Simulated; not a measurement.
# MgZnP2, a composed functional: a self-consistent calculation at fixed positions

Program: an electronic-structure code (development build), plane waves with its own PAW datasets. The cell is a known structure type with other elements put in, then strained and with its atoms displaced. It was generated, and needn't be a real material.

## Input

Lengths are in Å, energies in eV and positions fractional. Keys for the starting density, mixing and convergence are left out.

```yaml
crystal:
  lattice:
    - [-0.014552, 3.249038, 3.24538]
    - [3.239166, -0.002677, 3.233505]
    - [3.224897, 3.222894, 0.011592]
  atoms:
    - { symbol: Mg, position: [0.998979, 0.994305, 0.955581] }
    - { symbol: Zn, position: [0.394568, 0.582105, 0.53286] }
    - { symbol: P, position: [0.298929, 0.180173, 0.215098] }
    - { symbol: P, position: [0.773728, 0.733659, 0.73899] }
kpoints:
  mp_grid: { grid: [5, 5, 5], shift: [0.5, 0.0, 0.5] }
magnetization:
  spin_polarized: false
scf:
  occupations: { method: fermi_dirac, width: 0.0533 }
  lower_state_search: "off"
hamiltonian:
  pseudopotentials: { kind: paw }
  xc: { exchange: { rpw86: 0.22, b88: 0.78 }, correlation: pbe }
basis:
  ecutwfc: 420
```

## Result

- Free energy: -6781.2680 eV per cell, -1695.3170 eV per atom (its zero depends on the PAW datasets)
- Energy extrapolated to zero smearing: -6781.2558 eV per cell
- Valence electrons: 32
- k-points at the start of the run: 63
- Spin: not polarised

Electrons near each atom are the smooth valence density's integral over a sphere (radii in Å: Mg 1.40, Zn 1.40, P 1.39). The spheres may overlap, only waves up to 11 Å⁻¹ are summed, and the values aren't ionic charges.

| Atom | Electrons |
|---|---|
| Mg 1 | 9.00 |
| Zn 2 | 11.35 |
| P 3 | 4.44 |
| P 4 | 4.38 |

Long-wave Fourier components of the smooth valence density, as its integral over the cell times exp(-iG·r), in electrons:

| h k l | d, Å | Re | Im |
|---|---|---|---|
| 1 0 0 | 3.758 | -0.02 | -5.59 |
| 0 1 0 | 3.739 | 0.47 | 5.10 |
| 1 1 1 | 3.735 | -2.85 | 2.85 |
| 0 0 1 | 3.717 | -1.32 | 4.09 |
| 0 1 1 | 3.239 | 9.78 | -5.22 |
| 1 0 1 | 3.237 | 10.7 | 6.34 |
| 1 1 0 | 3.234 | 11.8 | 1.41 |
| 1 -1 0 | 2.300 | 10.1 | 5.71 |
| 2 1 1 | 2.296 | 13.1 | 5.97 |
| 1 0 -1 | 2.288 | 11.8 | 3.23 |
| 1 2 1 | 2.288 | 12.9 | -1.12 |
| 1 1 2 | 2.280 | 13.2 | 2.07 |
| 0 1 -1 | 2.280 | 14.1 | -3.48 |
| 2 0 1 | 1.961 | 2.74 | -4.01 |

This state isn't known to be the ground state.
